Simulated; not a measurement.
# Al2Si2Na2, r2SCAN: a self-consistent calculation at fixed positions

Program: an electronic-structure code (development build), plane waves with its own PAW datasets. The cell is strained, with displaced atoms. It was generated, and needn't be a real material.

## Input

Lengths are in Å, energies in eV and positions fractional. Keys for the starting density, mixing and convergence are left out.

```yaml
crystal:
  lattice:
    - [4.127969, 0.012678, -0.003873]
    - [0.012678, 4.171367, 0.016246]
    - [-0.006911, 0.028991, 7.326682]
  atoms:
    - { symbol: Al, position: [0.743304, 0.280511, 0.988305] }
    - { symbol: Al, position: [0.225932, 0.752743, 0.014909] }
    - { symbol: Si, position: [0.177285, 0.207882, 0.199223] }
    - { symbol: Si, position: [0.839938, 0.730174, 0.795681] }
    - { symbol: Na, position: [0.303406, 0.230575, 0.628341] }
    - { symbol: Na, position: [0.748427, 0.767491, 0.39017] }
kpoints:
  mp_grid: { grid: [4, 4, 3], shift: [0.5, 0.0, 0.5] }
magnetization:
  spin_polarized: false
scf:
  occupations: { method: gaussian, width: 0.012 }
  lower_state_search: "off"
hamiltonian:
  pseudopotentials: { kind: paw }
  xc: r2scan
basis:
  ecutwfc: 500
```

## Result

- Free energy: -5336.0131 eV per cell, -889.3355 eV per atom (its zero depends on the PAW datasets)
- Energy extrapolated to zero smearing: -5336.0131 eV per cell
- Valence electrons: 32
- k-points at the start of the run: 24
- Spin: not polarised

Electrons near each atom are the smooth valence density's integral over a sphere (radii in Å: Al 1.40, Si 1.40, Na 1.40). The spheres may overlap, only waves up to 11 Å⁻¹ are summed, and the values aren't ionic charges.

| Atom | Electrons |
|---|---|
| Al 1 | 2.21 |
| Al 2 | 2.30 |
| Si 3 | 3.44 |
| Si 4 | 3.46 |
| Na 5 | 8.24 |
| Na 6 | 8.25 |

Long-wave Fourier components of the smooth valence density, as the integral over the cell of the density times exp(-iG·r), in electrons:

| h k l | d, Å | Re | Im |
|---|---|---|---|
| 0 0 1 | 7.327 | -5.65 | 0.71 |
| 0 1 0 | 4.171 | 1.81 | 0.09 |
| 1 0 0 | 4.128 | -0.18 | 0.31 |
| 0 0 2 | 3.663 | -0.06 | -0.23 |
| 0 1 1 | 3.637 | 5.13 | -1.16 |
| 0 1 -1 | 3.613 | -7.68 | -0.01 |
| 1 0 -1 | 3.599 | -3.95 | 0.60 |
| 1 0 1 | 3.593 | 8.56 | -2.39 |
| 1 1 0 | 2.943 | -13.9 | 1.77 |
| 1 -1 0 | 2.925 | 13.4 | -2.82 |
| 0 1 2 | 2.763 | -13.6 | 1.09 |
| 1 0 -2 | 2.743 | 12.8 | -0.60 |
| 0 1 -2 | 2.742 | 13.4 | 1.78 |
| 1 0 2 | 2.737 | -13.6 | 3.55 |

This state isn't known to be the ground state.
